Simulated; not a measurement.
# ZnI2, a composed functional: a self-consistent calculation at fixed positions

Program: an electronic-structure code (development build), plane waves with its own PAW datasets. The cell is strained, with displaced atoms. It was generated, and needn't be a real material.

## Input

Lengths are in Å, energies in eV and positions fractional. Keys for the starting density, mixing and convergence are left out.

```yaml
crystal:
  lattice:
    - [4.25441, 0.185248, 0.107264]
    - [-1.966775, 3.502235, -0.099441]
    - [-1.892851, 1.016466, 7.091365]
  atoms:
    - { symbol: Zn, position: [0.998261, 0.968851, 0.999735] }
    - { symbol: I, position: [0.276964, 0.727626, 0.763433] }
    - { symbol: I, position: [0.742639, 0.259491, 0.257458] }
kpoints:
  mp_grid: { grid: [5, 5, 3], shift: [0.0, 0.0, 0.0] }
magnetization:
  spin_polarized: false
scf:
  occupations: { method: fermi_dirac }
  lower_state_search: "off"
hamiltonian:
  pseudopotentials: { kind: paw }
  xc: { exchange: r2scan, correlation: pbe }
basis:
  ecutwfc: 500
```

## Result

- Free energy: -18381.7956 eV per cell, -6127.2652 eV per atom (its zero depends on the PAW datasets)
- Energy extrapolated to zero smearing: -18381.7956 eV per cell
- Valence electrons: 46
- k-points at the start of the run: 38
- Spin: not polarised

Electrons near each atom are the smooth valence density's integral over a sphere (radii in Å: Zn 1.40, I 1.40). The spheres may overlap, only waves up to 11 Å⁻¹ are summed, and the values aren't ionic charges.

| Atom | Electrons |
|---|---|
| Zn 1 | 10.72 |
| I 2 | 15.06 |
| I 3 | 15.05 |

Long-wave Fourier components of the smooth valence density, as the integral over the cell of the density times exp(-iG·r), in electrons:

| h k l | d, Å | Re | Im |
|---|---|---|---|
| 0 0 1 | 7.151 | 11.6 | -0.06 |
| 1 0 0 | 3.761 | 6.69 | 0.26 |
| 0 0 2 | 3.576 | -13.8 | 3.06 |
| 0 1 0 | 3.551 | 6.55 | 1.66 |
| 1 0 -1 | 3.546 | -13.9 | -0.01 |
| 1 -1 -1 | 3.436 | 13.0 | -1.81 |
| 1 -1 0 | 3.397 | -13.0 | 0.58 |
| 0 1 1 | 3.370 | -13.4 | 2.32 |
| 1 0 1 | 3.147 | 29.2 | -2.52 |
| 0 1 -1 | 3.020 | 28.2 | 3.75 |
| 1 -1 -2 | 2.865 | 27.1 | -0.99 |
| 1 0 -2 | 2.801 | 9.27 | 0.15 |
| 1 -1 1 | 2.798 | 3.66 | -0.75 |
| 0 1 2 | 2.713 | 8.82 | 1.48 |

This state isn't known to be the ground state.
